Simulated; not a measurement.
# Pd3Ru, PBEsol: a self-consistent calculation at fixed positions

Program: an electronic-structure code (development build), plane waves with its own PAW datasets. The cell is a known structure type with other elements put in, then strained and with its atoms displaced. It was generated, and needn't be a real material.

## Input

Lengths are in Å, energies in eV and positions fractional. Keys for the starting density, mixing and convergence are left out.

```yaml
crystal:
  lattice:
    - [-0.059727, 4.027477, 0.018775]
    - [3.673695, -0.059727, -0.00598]
    - [1.81301, 1.964956, -3.972399]
  atoms:
    - { symbol: Pd, position: [0.490865, 0.54688, 0.940616] }
    - { symbol: Pd, position: [0.742886, 0.303275, 0.504691] }
    - { symbol: Pd, position: [0.299441, 0.799925, 0.461341] }
    - { symbol: Ru, position: [0.019214, 0.997087, 0.031338] }
kpoints:
  mp_grid: { grid: [5, 5, 5], shift: [0.0, 0.5, 0.0] }
magnetization:
  spin_polarized: false
scf:
  occupations: { method: fermi_dirac }
  lower_state_search: "off"
hamiltonian:
  pseudopotentials: { kind: paw }
  xc: pbesol
basis:
  ecutwfc: 420
```

## Result

- Free energy: -26534.9001 eV per cell, -6633.7250 eV per atom (its zero depends on the PAW datasets)
- Energy extrapolated to zero smearing: -26534.7940 eV per cell
- Valence electrons: 70
- k-points at the start of the run: 63
- Spin: not polarised

Electrons near each atom are the smooth valence density's integral over a sphere (radii in Å: Pd 1.40, Ru 1.40). The spheres may overlap, only waves up to 11 Å⁻¹ are summed, and the values aren't ionic charges.

| Atom | Electrons |
|---|---|
| Pd 1 | 17.56 |
| Pd 2 | 17.54 |
| Pd 3 | 17.46 |
| Ru 4 | 15.10 |

Long-wave Fourier components of the smooth valence density, as its integral over the cell times exp(-iG·r), in electrons:

| h k l | d, Å | Re | Im |
|---|---|---|---|
| 0 0 1 | 3.979 | -2.86 | -0.20 |
| 1 0 0 | 3.606 | -6.74 | -1.49 |
| 1 0 1 | 3.579 | -0.34 | -8.96 |
| 0 1 1 | 3.338 | 1.40 | -3.65 |
| 0 1 0 | 3.331 | -1.77 | 3.92 |
| 1 -1 0 | 2.756 | -1.95 | -1.55 |
| 1 1 1 | 2.672 | -1.14 | 6.11 |
| 1 -1 -1 | 2.275 | 32.3 | 1.62 |
| 1 -1 1 | 2.256 | 29.6 | 8.58 |
| 1 0 -1 | 2.224 | 3.77 | 1.89 |
| 1 1 0 | 2.223 | 30.1 | -10.1 |
| 1 1 2 | 2.214 | 29.6 | -3.13 |
| 1 0 2 | 2.205 | 1.56 | -9.31 |
| 0 1 2 | 2.153 | -5.91 | -5.46 |

This state isn't known to be the ground state.
